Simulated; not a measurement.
# Cd2P2S5Bi, PBE with spin-orbit coupling: a self-consistent calculation at fixed positions

Program: an electronic-structure code (development build), plane waves with its own PAW datasets. The cell is a crystal's, with a point defect. It was generated, and needn't be a real material.

## Input

Lengths are in Å, energies in eV and positions fractional. Keys for the starting density, mixing and convergence are left out.

```yaml
crystal:
  lattice:
    - [3.154668, 5.717017, 0.076529]
    - [-3.341868, 5.825097, 0.031503]
    - [-3.23247, 2.042827, 6.740912]
  atoms:
    - { symbol: Cd, position: [0.339588, 0.322982, 0.984383] }
    - { symbol: Cd, position: [0.660131, 0.658955, 0.006082] }
    - { symbol: P, position: [0.040962, 0.902998, 0.164067] }
    - { symbol: P, position: [0.943113, 0.111395, 0.831935] }
    - { symbol: S, position: [0.762083, 0.143957, 0.268156] }
    - { symbol: S, position: [0.106444, 0.510279, 0.24982] }
    - { symbol: S, position: [0.404508, 0.840087, 0.274477] }
    - { symbol: Bi, position: [0.227754, 0.866865, 0.748878] }
    - { symbol: S, position: [0.91487, 0.479843, 0.74728] }
    - { symbol: S, position: [0.61306, 0.155551, 0.732086] }
kpoints:
  mp_grid: { grid: [4, 4, 3], shift: [0.5, 0.0, 0.5] }
magnetization:
  noncollinear: true
  spin_orbit: true
scf:
  occupations: { method: fermi_dirac }
hamiltonian:
  pseudopotentials: { kind: paw_fr }
  xc: pbe
total_charge: 1
basis:
  ecutwfc: 420
```

## Result

- Free energy: -34979.3562 eV per cell, -3497.9356 eV per atom (its zero depends on the PAW datasets)
- Energy extrapolated to zero smearing: -34979.2979 eV per cell
- Valence electrons: 94
- k-points at the start of the run: 24
- Spin: spinor wavefunctions, with every site's spin moment under 0.01 μB

Electrons near each atom are the smooth valence density's integral over a sphere (radii in Å: Cd 1.40, P 1.39, S 1.32, Bi 1.40). The spheres may overlap, only waves up to 11 Å⁻¹ are summed, and the values aren't ionic charges.

| Atom | Electrons |
|---|---|
| Cd 1 | 18.53 |
| Cd 2 | 18.54 |
| P 3 | 4.76 |
| P 4 | 5.50 |
| S 5 | 5.19 |
| S 6 | 5.13 |
| S 7 | 5.06 |
| Bi 8 | 13.23 |
| S 9 | 5.19 |
| S 10 | 5.19 |

Long-wave Fourier components of the smooth valence density, as its integral over the cell times exp(-iG·r), in electrons:

| h k l | d, Å | Re | Im |
|---|---|---|---|
| 0 0 1 | 6.744 | 38.1 | 8.95 |
| 1 1 0 | 5.519 | -2.35 | -4.84 |
| 0 1 1 | 5.518 | -13.3 | 3.98 |
| 1 0 0 | 5.410 | -9.58 | -6.93 |
| 1 1 1 | 5.053 | -7.50 | 4.59 |
| 0 1 0 | 4.999 | -5.01 | 3.66 |
| 1 0 -1 | 4.842 | -19.6 | -1.54 |
| 0 1 2 | 3.789 | -16.7 | -4.83 |
| 1 0 1 | 3.789 | -7.84 | 0.89 |
| 1 1 -1 | 3.767 | -17.0 | -5.72 |
| 0 0 2 | 3.372 | 2.73 | 2.46 |
| 1 2 1 | 3.358 | 21.0 | 10.0 |
| 1 1 2 | 3.343 | -21.9 | 1.64 |
| 0 1 -1 | 3.312 | -13.4 | -4.43 |

This state isn't known to be the ground state.
